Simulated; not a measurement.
# CdBr2GaLi2Ir, r2SCAN: a self-consistent calculation at fixed positions

Program: an electronic-structure code (development build), plane waves with its own PAW datasets. The cell is a stack of two films. It was generated, and needn't be a real material.

## Input

Lengths are in Å, energies in eV and positions fractional. Keys for the starting density, mixing and convergence are left out.

```yaml
crystal:
  lattice:
    - [3.956437, -0.014444, 0.069651]
    - [1.990727, -3.610414, -0.03368]
    - [0.171211, 0.194445, 10.037121]
  atoms:
    - { symbol: Cd, position: [0.058886, 0.117952, 0.293929] }
    - { symbol: Br, position: [0.388972, 0.505477, 0.151979] }
    - { symbol: Br, position: [0.702282, 0.756269, 0.418311] }
    - { symbol: Ga, position: [0.374154, 0.727984, 0.616483] }
    - { symbol: Li, position: [0.775541, 0.992773, 0.720665] }
    - { symbol: Li, position: [0.419568, 0.694005, 0.887622] }
    - { symbol: Ir, position: [0.0779, 0.393757, 0.800374] }
kpoints:
  mp_grid: { grid: [5, 5, 2], shift: [0.5, 0.5, 0.0] }
magnetization:
  spin_polarized: false
scf:
  occupations: { method: fermi_dirac }
  lower_state_search: "off"
hamiltonian:
  pseudopotentials: { kind: paw }
  xc: r2scan
basis:
  ecutwfc: 500
```

## Result

- Free energy: -30002.4303 eV per cell, -4286.0615 eV per atom (its zero depends on the PAW datasets)
- Energy extrapolated to zero smearing: -30002.3902 eV per cell
- Valence electrons: 70
- k-points at the start of the run: 26
- Spin: not polarised

Electrons near each atom are the smooth valence density's integral over a sphere (radii in Å: Cd 1.40, Br 1.40, Ga 1.40, Li 1.40, Ir 1.40). The spheres may overlap, only waves up to 11 Å⁻¹ are summed, and the values aren't ionic charges.

| Atom | Electrons |
|---|---|
| Cd 1 | 18.76 |
| Br 2 | 6.16 |
| Br 3 | 6.30 |
| Ga 4 | 11.97 |
| Li 5 | 3.38 |
| Li 6 | 3.05 |
| Ir 7 | 15.90 |

Long-wave Fourier components of the smooth valence density, as its integral over the cell times exp(-iG·r), in electrons:

| h k l | d, Å | Re | Im |
|---|---|---|---|
| 0 0 1 | 10.027 | -9.65 | 1.62 |
| 0 0 2 | 5.013 | -25.7 | 7.07 |
| 0 1 0 | 3.601 | -1.90 | -1.60 |
| 1 1 0 | 3.478 | 4.25 | -18.9 |
| 1 0 0 | 3.455 | 11.7 | -15.4 |
| 0 1 -1 | 3.432 | 0.95 | 7.05 |
| 0 1 1 | 3.348 | -16.2 | -23.1 |
| 0 0 3 | 3.342 | 3.87 | 6.62 |
| 1 0 1 | 3.317 | 5.33 | -6.36 |
| 1 1 1 | 3.299 | -11.8 | -2.86 |
| 1 1 -1 | 3.274 | 1.15 | 18.2 |
| 1 0 -1 | 3.218 | -0.61 | 6.27 |
| 0 1 -2 | 2.980 | -16.2 | 11.8 |
| 1 0 2 | 2.912 | -21.8 | 24.4 |

This state isn't known to be the ground state.
